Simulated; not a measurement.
# Cu6S8P2, r2SCAN: a self-consistent calculation at fixed positions

Program: an electronic-structure code (development build), plane waves with its own PAW datasets. The cell is a slab in vacuum. It was generated, and needn't be a real material.

## Input

Lengths are in Å, energies in eV and positions fractional. Keys for the starting density, mixing and convergence are left out.

```yaml
crystal:
  lattice:
    - [6.427435, 0.0, 0.0]
    - [0.073764, -6.22552, 0.0]
    - [0.0, 0.0, 22.67608376]
  atoms:
    - { symbol: Cu, position: [0.179212, 0.495079, 0.45832222] }
    - { symbol: Cu, position: [0.86138, 0.987931, 0.62303943] }
    - { symbol: S, position: [0.353789, 0.366506, 0.54386098] }
    - { symbol: S, position: [0.684813, 0.863019, 0.54287952] }
    - { symbol: S, position: [0.676996, 0.859461, 0.38035529] }
    - { symbol: S, position: [0.332716, 0.373188, 0.37484427] }
    - { symbol: P, position: [0.827903, 0.996595, 0.46133023] }
    - { symbol: P, position: [0.204149, 0.498885, 0.62092232] }
    - { symbol: Cu, position: [0.354519, 0.981934, 0.54075833] }
    - { symbol: Cu, position: [0.685729, 0.480208, 0.54308104] }
    - { symbol: Cu, position: [0.679667, 0.490864, 0.37486303] }
    - { symbol: Cu, position: [0.335199, 0.990947, 0.37947826] }
    - { symbol: S, position: [0.845351, 0.359015, 0.46052336] }
    - { symbol: S, position: [0.193828, 0.852064, 0.62515573] }
    - { symbol: S, position: [0.149523, 0.86989, 0.45966754] }
    - { symbol: S, position: [0.88216, 0.365322, 0.62501296] }
kpoints:
  mp_grid: { grid: [3, 3, 1], shift: [0.0, 0.0, 0.0] }
magnetization:
  spin_polarized: false
scf:
  occupations: { method: fermi_dirac }
  lower_state_search: "off"
hamiltonian:
  pseudopotentials: { kind: paw }
  xc: r2scan
efield:
  axis: 3
  dipole_correction: true
  amplitude: -0.259
basis:
  ecutwfc: 500
```

## Result

- Free energy: -48553.4977 eV per cell, -3034.5936 eV per atom (its zero depends on the PAW datasets)
- Energy extrapolated to zero smearing: -48553.3664 eV per cell
- Valence electrons: 172
- k-points at the start of the run: 5
- Spin: not polarised

Electrons near each atom are the smooth valence density's integral over a sphere (radii in Å: Cu 1.40, S 1.32, P 1.39). The spheres may overlap, only waves up to 11 Å⁻¹ are summed, and the values aren't ionic charges.

| Atom | Electrons |
|---|---|
| Cu 1 | 18.67 |
| Cu 2 | 18.48 |
| S 3 | 5.48 |
| S 4 | 5.45 |
| S 5 | 5.32 |
| S 6 | 5.26 |
| P 7 | 4.68 |
| P 8 | 4.60 |
| Cu 9 | 18.67 |
| Cu 10 | 18.72 |
| Cu 11 | 18.39 |
| Cu 12 | 18.39 |
| S 13 | 5.42 |
| S 14 | 5.37 |
| S 15 | 5.43 |
| S 16 | 5.32 |

Long-wave Fourier components of the smooth valence density, as its integral over the cell times exp(-iG·r), in electrons:

| h k l | d, Å | Re | Im |
|---|---|---|---|
| 0 0 1 | 22.676 | -143 | -5.52 |
| 0 0 2 | 11.338 | 73.9 | 6.21 |
| 0 0 3 | 7.559 | -2.10 | 0.04 |
| 1 0 0 | 6.427 | -11.0 | -0.42 |
| 0 1 0 | 6.226 | -0.71 | 0.88 |
| 1 0 1 | 6.183 | 0.41 | 20.5 |
| 1 0 -1 | 6.183 | 19.3 | -14.6 |
| 0 1 1 | 6.003 | 2.25 | 12.8 |
| 0 1 -1 | 6.003 | 4.56 | -13.9 |
| 0 0 4 | 5.669 | -37.3 | -11.2 |
| 1 0 2 | 5.591 | 9.11 | -28.7 |
| 1 0 -2 | 5.591 | -22.6 | 11.0 |
| 0 1 2 | 5.457 | -8.48 | -20.4 |
| 0 1 -2 | 5.457 | -11.5 | 19.9 |

This state isn't known to be the ground state.
